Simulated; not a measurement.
# Zr2Mo4, PBE: a self-consistent calculation at fixed positions

Program: an electronic-structure code (development build), plane waves with its own PAW datasets. The cell is a known structure type with other elements put in, then strained and with its atoms displaced. It was generated, and needn't be a real material.

## Input

Lengths are in Å, energies in eV and positions fractional. Keys for the starting density, mixing and convergence are left out.

```yaml
crystal:
  lattice:
    - [-0.007139, 3.822134, 3.786671]
    - [3.780433, 0.003514, 3.776018]
    - [3.814908, 3.845957, -0.030961]
  atoms:
    - { symbol: Zr, position: [0.001732, 0.981036, 0.011441] }
    - { symbol: Zr, position: [0.153764, 0.347266, 0.252528] }
    - { symbol: Mo, position: [0.640287, 0.644493, 0.58012] }
    - { symbol: Mo, position: [0.134505, 0.571062, 0.630393] }
    - { symbol: Mo, position: [0.5717, 0.631012, 0.117539] }
    - { symbol: Mo, position: [0.569331, 0.126495, 0.674122] }
kpoints:
  mp_grid: { grid: [4, 4, 4], shift: [0.5, 0.0, 0.0] }
magnetization:
  spin_polarized: false
scf:
  occupations: { method: fermi_dirac }
  lower_state_search: "off"
hamiltonian:
  pseudopotentials: { kind: paw }
  xc: pbe
basis:
  ecutwfc: 420
```

## Result

- Free energy: -28190.0822 eV per cell, -4698.3470 eV per atom (its zero depends on the PAW datasets)
- Energy extrapolated to zero smearing: -28189.9821 eV per cell
- Valence electrons: 80
- k-points at the start of the run: 32
- Spin: not polarised

Electrons near each atom are the smooth valence density's integral over a sphere (radii in Å: Zr 1.40, Mo 1.40). The spheres may overlap, only waves up to 11 Å⁻¹ are summed, and the values aren't ionic charges.

| Atom | Electrons |
|---|---|
| Zr 1 | 10.09 |
| Zr 2 | 10.21 |
| Mo 3 | 12.91 |
| Mo 4 | 13.03 |
| Mo 5 | 12.90 |
| Mo 6 | 12.95 |

Long-wave Fourier components of the smooth valence density, as its integral over the cell times exp(-iG·r), in electrons:

| h k l | d, Å | Re | Im |
|---|---|---|---|
| 0 0 1 | 4.434 | -5.12 | 5.93 |
| 1 0 0 | 4.397 | -5.42 | 2.18 |
| 1 1 1 | 4.386 | -1.47 | -9.48 |
| 0 1 0 | 4.380 | -12.2 | 7.06 |
| 1 0 1 | 3.832 | 0.72 | -5.42 |
| 0 1 1 | 3.801 | 8.79 | 4.88 |
| 1 1 0 | 3.797 | -5.20 | 0.58 |
| 1 1 2 | 2.708 | 10.9 | -5.76 |
| 0 1 -1 | 2.704 | 8.66 | -3.52 |
| 1 0 -1 | 2.701 | 7.66 | 3.26 |
| 2 1 1 | 2.690 | 7.50 | 8.83 |
| 1 -1 0 | 2.689 | 7.31 | 7.04 |
| 1 2 1 | 2.672 | 7.67 | 3.79 |
| 1 0 2 | 2.317 | 5.92 | 12.7 |

This state isn't known to be the ground state.
